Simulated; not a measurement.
# TlCs2F6Bi, Hartree-Fock: a self-consistent calculation at fixed positions

Program: an electronic-structure code (development build), plane waves with its own PAW datasets. The cell is strained, with displaced atoms. It was generated, and needn't be a real material.

## Input

Lengths are in Å, energies in eV and positions fractional. Keys for the starting density, mixing and convergence are left out.

```yaml
crystal:
  lattice:
    - [-0.081217, 5.079615, 4.681262]
    - [4.879899, -0.008621, 4.608666]
    - [4.92424, 5.05136, -0.052962]
  atoms:
    - { symbol: Tl, position: [0.492944, 0.500914, 0.510257] }
    - { symbol: Cs, position: [0.265613, 0.256438, 0.242292] }
    - { symbol: Cs, position: [0.749054, 0.724303, 0.76604] }
    - { symbol: F, position: [0.772802, 0.221067, 0.236632] }
    - { symbol: F, position: [0.247873, 0.815937, 0.1901] }
    - { symbol: F, position: [0.223712, 0.765626, 0.750334] }
    - { symbol: F, position: [0.780777, 0.226833, 0.782951] }
    - { symbol: F, position: [0.239695, 0.230811, 0.77193] }
    - { symbol: F, position: [0.767735, 0.782016, 0.248099] }
    - { symbol: Bi, position: [0.986265, 0.003622, 0.008299] }
kpoints:
  mp_grid: { grid: [2, 2, 2], shift: [0, 0, 0] }
magnetization:
  spin_polarized: false
scf:
  occupations: { method: fermi_dirac, width: 0.1309 }
hamiltonian:
  pseudopotentials: { kind: paw }
  xc: hf
basis:
  ecutwfc: 420
```

## Result

The hybrid ran on the mesh above. Its free energy and density were then corrected to a 3×3×3 mesh, by adding the change that a PBE run showed between the two meshes.

- Free energy: -39587.7638 eV per cell, -3958.7764 eV per atom (its zero depends on the PAW datasets)
- Valence electrons: 88
- k-points at the start of the run: 8
- Spin: not polarised

Electrons near each atom are the smooth valence density's integral over a sphere (radii in Å: Tl 1.40, Cs 1.40, F 0.96, Bi 1.40). The spheres may overlap, only waves up to 11 Å⁻¹ are summed, and the values aren't ionic charges.

| Atom | Electrons |
|---|---|
| Tl 1 | 11.14 |
| Cs 2 | 6.65 |
| Cs 3 | 6.65 |
| F 4 | 6.82 |
| F 5 | 6.81 |
| F 6 | 6.80 |
| F 7 | 6.83 |
| F 8 | 6.83 |
| F 9 | 6.86 |
| Bi 10 | 12.54 |

Long-wave Fourier components of the smooth valence density, as its integral over the cell times exp(-iG·r), in electrons:

| h k l | d, Å | Re | Im |
|---|---|---|---|
| 1 0 0 | 5.713 | 5.17 | 0.35 |
| 0 0 1 | 5.671 | 7.61 | 0.38 |
| 0 1 0 | 5.596 | 7.71 | -0.76 |
| 1 1 1 | 5.585 | 6.38 | -0.12 |
| 1 0 1 | 5.070 | 23.9 | 0.61 |
| 0 1 1 | 4.941 | 23.0 | -4.91 |
| 1 1 0 | 4.670 | 22.7 | -0.56 |
| 1 -1 0 | 3.551 | 14.2 | 0.50 |
| 1 1 2 | 3.526 | 13.6 | -4.61 |
| 2 1 1 | 3.442 | 13.2 | 6.19 |
| 1 0 -1 | 3.439 | 12.1 | -0.41 |
| 0 1 -1 | 3.428 | 14.5 | 3.26 |
| 1 2 1 | 3.351 | 12.2 | -2.88 |
| 2 0 1 | 3.043 | -0.32 | 1.33 |

This state isn't known to be the ground state.
